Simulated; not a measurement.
# C4O4, a composed functional: a self-consistent calculation at fixed positions

Program: an electronic-structure code (development build), plane waves with its own PAW datasets. The cell is strained, with displaced atoms. It was generated, and needn't be a real material.

## Input

Lengths are in Å, energies in eV and positions fractional. Keys for the starting density, mixing and convergence are left out.

```yaml
crystal:
  lattice:
    - [5.61769748, 0.05319669, -0.03614365]
    - [0.05319669, 5.47632995, -0.02052992]
    - [-0.03614365, -0.02052992, 5.59965308]
  atoms:
    - { symbol: C, position: [0.96969893, 0.96397663, 0.9641101] }
    - { symbol: C, position: [0.52520739, 0.01595658, 0.46536235] }
    - { symbol: C, position: [0.45702636, 0.57009708, 0.04774269] }
    - { symbol: C, position: [0.05916015, 0.4386618, 0.54165145] }
    - { symbol: O, position: [0.05879816, 0.06799735, 0.05371505] }
    - { symbol: O, position: [0.41768727, 0.9330015, 0.57493431] }
    - { symbol: O, position: [0.57586708, 0.43539806, 0.9416337] }
    - { symbol: O, position: [0.92196911, 0.58109147, 0.45430021] }
kpoints:
  mp_grid: { grid: [2, 2, 2], shift: [0, 0, 0] }
magnetization:
  spin_polarized: false
scf:
  occupations: { method: gaussian, width: 0.0506 }
hamiltonian:
  pseudopotentials: { kind: paw }
  xc:
    exchange: pbe
    correlation: pbe
    exx: { coeff: 0.23, omega: 0.322 }
basis:
  ecutwfc: 420
```

## Result

The hybrid ran on the mesh above. Its free energy and density were then corrected to a 3×4×3 mesh, by adding the change that a PBE run showed between the two meshes.

- Free energy: -3258.3611 eV per cell, -407.2951 eV per atom (its zero depends on the PAW datasets)
- Valence electrons: 40
- k-points at the start of the run: 8
- Spin: not polarised

Electrons near each atom are the smooth valence density's integral over a sphere (radii in Å: C 1.06, O 0.95). The spheres may overlap, only waves up to 11 Å⁻¹ are summed, and the values aren't ionic charges.

| Atom | Electrons |
|---|---|
| C 1 | 6.14 |
| C 2 | 5.64 |
| C 3 | 4.61 |
| C 4 | 4.40 |
| O 5 | 6.52 |
| O 6 | 6.33 |
| O 7 | 5.97 |
| O 8 | 5.90 |

Long-wave Fourier components of the smooth valence density, as its integral over the cell times exp(-iG·r), in electrons:

| h k l | d, Å | Re | Im |
|---|---|---|---|
| 1 0 0 | 5.617 | 0.19 | -0.41 |
| 0 0 1 | 5.599 | 0.13 | 0.98 |
| 0 1 0 | 5.476 | 0.78 | 1.09 |
| 1 0 -1 | 3.991 | -0.04 | 4.24 |
| 1 1 0 | 3.959 | 0.33 | -6.22 |
| 1 0 1 | 3.940 | 0.73 | -2.76 |
| 0 1 -1 | 3.929 | -0.01 | -4.96 |
| 0 1 1 | 3.901 | 0.33 | -4.48 |
| 1 -1 0 | 3.884 | 0.64 | -4.42 |
| 1 1 -1 | 3.254 | 22.3 | -0.48 |
| 1 1 1 | 3.211 | 23.1 | 0.13 |
| 1 -1 -1 | 3.197 | 20.4 | 2.16 |
| 1 -1 1 | 3.186 | 21.6 | -0.76 |
| 2 0 0 | 2.808 | 16.8 | 0.67 |

This state isn't known to be the ground state.
